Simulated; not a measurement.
# H8Br4N4, PBEsol: a self-consistent calculation at fixed positions

Program: an electronic-structure code (development build), plane waves with its own PAW datasets. The cell is a known structure type with other elements put in, at an estimated volume, with no exact symmetry. It was generated, and needn't be a real material.

## Input

Lengths are in Å, energies in eV and positions fractional. Keys for the starting density, mixing and convergence are left out.

```yaml
crystal:
  lattice:
    - [5.39458889, 0.01126194, 0.02521995]
    - [-2.68754191, 4.69277676, -0.03818891]
    - [0.04270321, -0.05001191, 9.30075184]
  atoms:
    - { symbol: H, position: [0.312141, 0.673278, 0.254589] }
    - { symbol: H, position: [0.65839, 0.310038, 0.735002] }
    - { symbol: H, position: [0.452554, 0.961781, 0.987766] }
    - { symbol: H, position: [0.504047, 0.491802, 0.501346] }
    - { symbol: H, position: [0.987139, 0.496867, 0.004881] }
    - { symbol: H, position: [0.548152, 0.032044, 0.503697] }
    - { symbol: H, position: [0.50792, 0.520298, 0.007336] }
    - { symbol: H, position: [0.989871, 0.507172, 0.495149] }
    - { symbol: Br, position: [0.991366, 0.968673, 0.019326] }
    - { symbol: Br, position: [0.969611, 0.970929, 0.489062] }
    - { symbol: "N", position: [0.348957, 0.634986, 0.0634] }
    - { symbol: "N", position: [0.618409, 0.30768, 0.564555] }
    - { symbol: "N", position: [0.337839, 0.66801, 0.429118] }
    - { symbol: "N", position: [0.642725, 0.29474, 0.924927] }
    - { symbol: Br, position: [0.359681, 0.68894, 0.742105] }
    - { symbol: Br, position: [0.66733, 0.335781, 0.248518] }
kpoints:
  mp_grid: { grid: [4, 4, 2], shift: [0.5, 0.0, 0.5] }
magnetization:
  spin_polarized: false
scf:
  occupations: { method: fermi_dirac }
  lower_state_search: "off"
hamiltonian:
  pseudopotentials: { kind: paw }
  xc: pbesol
basis:
  ecutwfc: 420
```

## Result

- Free energy: -12564.0383 eV per cell, -785.2524 eV per atom (its zero depends on the PAW datasets)
- Energy extrapolated to zero smearing: -12563.7710 eV per cell
- Valence electrons: 56
- k-points at the start of the run: 16
- Spin: not polarised

Electrons near each atom are the smooth valence density's integral over a sphere (radii in Å: H 0.66, Br 1.40, N 1.02). The spheres may overlap, only waves up to 11 Å⁻¹ are summed, and the values aren't ionic charges.

| Atom | Electrons |
|---|---|
| H 1 | 0.42 |
| H 2 | 0.43 |
| H 3 | 0.43 |
| H 4 | 0.45 |
| H 5 | 0.40 |
| H 6 | 0.48 |
| H 7 | 0.52 |
| H 8 | 0.40 |
| Br 9 | 5.76 |
| Br 10 | 5.76 |
| N 11 | 4.32 |
| N 12 | 4.37 |
| N 13 | 4.24 |
| N 14 | 4.21 |
| Br 15 | 5.77 |
| Br 16 | 5.77 |

Long-wave Fourier components of the smooth valence density, as its integral over the cell times exp(-iG·r), in electrons:

| h k l | d, Å | Re | Im |
|---|---|---|---|
| 0 0 1 | 9.300 | -0.45 | -1.07 |
| 0 1 0 | 4.698 | -4.33 | 1.05 |
| 1 0 0 | 4.687 | -8.23 | 0.88 |
| 1 -1 0 | 4.670 | -4.29 | -0.30 |
| 0 0 2 | 4.650 | 13.4 | -0.55 |
| 0 1 -1 | 4.212 | 0.31 | -0.90 |
| 1 -1 1 | 4.196 | -0.39 | -1.06 |
| 1 0 1 | 4.190 | 1.29 | -2.54 |
| 1 0 -1 | 4.181 | -0.39 | 1.65 |
| 0 1 1 | 4.175 | -0.81 | 0.70 |
| 1 -1 -1 | 4.151 | 0.93 | 1.38 |
| 0 1 -2 | 3.323 | 4.42 | 0.17 |
| 1 -1 2 | 3.317 | 5.42 | -1.72 |
| 1 0 2 | 3.305 | 3.57 | 0.12 |

This state isn't known to be the ground state.
